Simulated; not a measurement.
# Rh2S2Ho2, r2SCANh: a self-consistent calculation at fixed positions

Program: an electronic-structure code (development build), plane waves with its own PAW datasets. The cell is a known structure type with other elements put in, at an estimated volume. It was generated, and needn't be a real material.

## Input

Lengths are in Å, energies in eV and positions fractional. Keys for the starting density, mixing and convergence are left out.

```yaml
crystal:
  lattice:
    - [3.741187, 0.0, 0.0]
    - [0.0, 3.741187, 0.0]
    - [0.0, 0.0, 8.152826]
  atoms:
    - { symbol: Rh, position: [0.0, 0.5, 0.632], spin: 1.0 }
    - { symbol: Rh, position: [0.5, 0.0, 0.368], spin: 1.0 }
    - { symbol: S, position: [0.0, 0.0, 0.0] }
    - { symbol: S, position: [0.5, 0.5, 0.0] }
    - { symbol: Ho, position: [0.0, 0.5, 0.2888], spin: 4.0 }
    - { symbol: Ho, position: [0.5, 0.0, 0.7112], spin: 4.0 }
kpoints:
  mp_grid: { grid: [3, 3, 1], shift: [0, 0, 0] }
magnetization:
  spin_polarized: true
scf:
  occupations: { method: fermi_dirac }
hamiltonian:
  pseudopotentials: { kind: paw }
  xc: r2scanh
basis:
  ecutwfc: 500
```

## Result

The hybrid ran on the mesh above. Its free energy and density were then corrected to a 5×5×3 mesh, by adding the change that an r2SCAN run showed between the two meshes.

- Free energy: -37304.2985 eV per cell, -6217.3831 eV per atom (its zero depends on the PAW datasets)
- Valence electrons: 88
- Spin: collinear
- Total spin moment of the cell: about 8.3 μB

Electrons near each atom are the smooth valence density's integral over a sphere (radii in Å: Rh 1.40, S 1.32, Ho 1.40). The spheres may overlap, only waves up to 11 Å⁻¹ are summed, and the values aren't ionic charges. The spin moments are the program's own, from other spheres that don't overlap.

| Atom | Electrons | Spin moment, μB |
|---|---|---|
| Rh 1 | 16.40 | 0.09 |
| Rh 2 | 16.40 | 0.09 |
| S 3 | 5.22 | 0.00 |
| S 4 | 5.22 | 0.00 |
| Ho 5 | 18.95 | 4.07 |
| Ho 6 | 18.95 | 4.07 |

Long-wave Fourier components of the smooth valence density, as its integral over the cell times exp(-iG·r), in electrons:

| h k l | d, Å | Re | Im |
|---|---|---|---|
| 0 0 1 | 8.153 | -20.2 | 0.00 |
| 0 0 2 | 4.076 | -22.9 | 0.00 |
| 0 1 1 | 3.400 | 0.00 | 10.6 |
| 0 1 -1 | 3.400 | 0.00 | -10.6 |
| 1 0 1 | 3.400 | 0.00 | -10.6 |
| 1 0 -1 | 3.400 | 0.00 | 10.6 |
| 0 1 2 | 2.756 | 0.00 | 8.16 |
| 0 1 -2 | 2.756 | 0.00 | -8.16 |
| 1 0 2 | 2.756 | 0.00 | -8.16 |
| 1 0 -2 | 2.756 | 0.00 | 8.16 |
| 0 0 3 | 2.718 | 36.5 | 0.00 |
| 1 1 0 | 2.645 | -39.4 | 0.00 |
| 1 -1 0 | 2.645 | -39.4 | 0.00 |
| 1 1 1 | 2.516 | 21.5 | 0.00 |

This state isn't known to be the ground state. A hybrid can settle in a wrong state on a partly filled d or f shell, so these values are doubtful.
